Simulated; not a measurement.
# Mn2O6Ca2, PBE +U: a self-consistent calculation at fixed positions

Program: an electronic-structure code (development build), plane waves with its own PAW datasets. The cell is a known structure type with other elements put in, at an estimated volume. It was generated, and needn't be a real material.

## Input

Lengths are in Å, energies in eV and positions fractional. Keys for the starting density, mixing and convergence are left out.

```yaml
crystal:
  lattice:
    - [3.87734752, 0.0, 0.0]
    - [0.0, 3.87734752, 0.0]
    - [0.0, 0.0, 7.75469504]
  atoms:
    - { symbol: Mn, position: [0.0, 0.0, 0.0], spin: 4.5 }
    - { symbol: Mn, position: [0.0, 0.0, 0.5], spin: -4.5 }
    - { symbol: O, position: [0.5, 0.0, 0.0] }
    - { symbol: O, position: [0.5, 0.0, 0.5] }
    - { symbol: O, position: [0.0, 0.5, 0.0] }
    - { symbol: O, position: [0.0, 0.5, 0.5] }
    - { symbol: O, position: [0.0, 0.0, 0.25] }
    - { symbol: O, position: [0.0, 0.0, 0.75] }
    - { symbol: Ca, position: [0.5, 0.5, 0.25] }
    - { symbol: Ca, position: [0.5, 0.5, 0.75] }
kpoints:
  mp_grid: { grid: [5, 5, 3], shift: [0.0, 0.0, 0.0] }
magnetization:
  spin_polarized: true
scf:
  occupations: { method: gaussian, width: 0.0158 }
hamiltonian:
  pseudopotentials: { kind: paw }
  xc: pbe
  hubbard:
    sites: [{ species: Mn, l: d, u_eff: 4.41 }]
    projectors: all-electron-ortho-atomic
basis:
  ecutwfc: 420
```

## Result

- Free energy: -14837.0894 eV per cell, -1483.7089 eV per atom (its zero depends on the PAW datasets)
- Energy extrapolated to zero smearing: -14837.0889 eV per cell
- Valence electrons: 86
- k-points at the start of the run: 12
- Spin: collinear
- Total spin moment of the cell: about 0.0 μB

Electrons near each atom are the smooth valence density's integral over a sphere (radii in Å: Mn 1.40, O 0.95, Ca 1.40). The spheres may overlap, only waves up to 11 Å⁻¹ are summed, and the values aren't ionic charges. The spin moments are the program's own, from other spheres that don't overlap.

| Atom | Electrons | Spin moment, μB |
|---|---|---|
| Mn 1 | 15.39 | 3.06 |
| Mn 2 | 15.39 | -3.06 |
| O 3 | 5.66 | 0.02 |
| O 4 | 5.66 | -0.02 |
| O 5 | 5.66 | 0.02 |
| O 6 | 5.66 | -0.02 |
| O 7 | 5.66 | 0.00 |
| O 8 | 5.66 | 0.00 |
| Ca 9 | 8.32 | 0.00 |
| Ca 10 | 8.32 | 0.00 |

Long-wave Fourier components of the smooth valence density, as its integral over the cell times exp(-iG·r), in electrons:

| h k l | d, Å | Re | Im |
|---|---|---|---|
| 0 0 2 | 3.877 | 19.9 | 0.00 |
| 0 1 0 | 3.877 | 19.9 | 0.00 |
| 1 0 0 | 3.877 | 19.9 | 0.00 |
| 0 1 2 | 2.742 | 21.1 | 0.00 |
| 0 1 -2 | 2.742 | 21.1 | 0.00 |
| 1 0 2 | 2.742 | 21.1 | 0.00 |
| 1 0 -2 | 2.742 | 21.1 | 0.00 |
| 1 1 0 | 2.742 | 21.1 | 0.00 |
| 1 -1 0 | 2.742 | 21.1 | 0.00 |
| 1 1 2 | 2.239 | -12.7 | 0.00 |
| 1 1 -2 | 2.239 | -12.7 | 0.00 |
| 1 -1 2 | 2.239 | -12.7 | 0.00 |
| 1 -1 -2 | 2.239 | -12.7 | 0.00 |
| 0 0 4 | 1.939 | 38.5 | 0.00 |

This state isn't known to be the ground state.
